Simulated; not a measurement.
# Os4V2, HSE06: a self-consistent calculation at fixed positions

Program: an electronic-structure code (development build), plane waves with its own PAW datasets. The cell is a known structure type with other elements put in, at an estimated volume. It was generated, and needn't be a real material.

## Input

Lengths are in Å, energies in eV and positions fractional. Keys for the starting density, mixing and convergence are left out.

```yaml
crystal:
  lattice:
    - [0.0, 3.397513, 3.397513]
    - [3.397513, 0.0, 3.397513]
    - [3.397513, 3.397513, 0.0]
  atoms:
    - { symbol: Os, position: [0.625, 0.625, 0.625] }
    - { symbol: Os, position: [0.125, 0.625, 0.625] }
    - { symbol: Os, position: [0.625, 0.625, 0.125] }
    - { symbol: Os, position: [0.625, 0.125, 0.625] }
    - { symbol: V, position: [0.0, 0.0, 0.0] }
    - { symbol: V, position: [0.25, 0.25, 0.25] }
kpoints:
  mp_grid: { grid: [3, 3, 3], shift: [0, 0, 0] }
magnetization:
  spin_polarized: false
scf:
  occupations: { method: fermi_dirac, width: 0.019 }
hamiltonian:
  pseudopotentials: { kind: paw }
  xc: hse06
basis:
  ecutwfc: 420
```

## Result

The hybrid ran on the mesh above. Its free energy and density were then corrected to a 5×5×5 mesh, by adding the change that a PBE run showed between the two meshes.

- Free energy: -51361.2072 eV per cell, -8560.2012 eV per atom (its zero depends on the PAW datasets)
- Valence electrons: 90
- k-points at the start of the run: 4
- Spin: not polarised

Electrons near each atom are the smooth valence density's integral over a sphere (radii in Å: Os 1.40, V 1.40). The spheres may overlap, only waves up to 11 Å⁻¹ are summed, and the values aren't ionic charges.

| Atom | Electrons |
|---|---|
| Os 1 | 15.97 |
| Os 2 | 15.97 |
| Os 3 | 15.97 |
| Os 4 | 15.97 |
| V 5 | 12.35 |
| V 6 | 12.35 |

Long-wave Fourier components of the smooth valence density, as its integral over the cell times exp(-iG·r), in electrons:

| h k l | d, Å | Re | Im |
|---|---|---|---|
| 0 0 1 | 3.923 | -6.19 | 6.19 |
| 0 1 0 | 3.923 | -6.19 | 6.19 |
| 1 0 0 | 3.923 | -6.19 | 6.19 |
| 1 1 1 | 3.923 | -6.19 | -6.19 |
| 0 1 -1 | 2.402 | 13.7 | 0.00 |
| 1 0 -1 | 2.402 | 13.7 | 0.00 |
| 1 1 2 | 2.402 | 13.7 | 0.00 |
| 1 2 1 | 2.402 | 13.7 | 0.00 |
| 1 -1 0 | 2.402 | 13.7 | 0.00 |
| 2 1 1 | 2.402 | 13.7 | 0.00 |
| 1 2 2 | 2.049 | 13.2 | -13.2 |
| 2 1 2 | 2.049 | 13.2 | -13.2 |
| 0 1 2 | 2.049 | 13.2 | 13.2 |
| 0 2 1 | 2.049 | 13.2 | 13.2 |

This state isn't known to be the ground state.
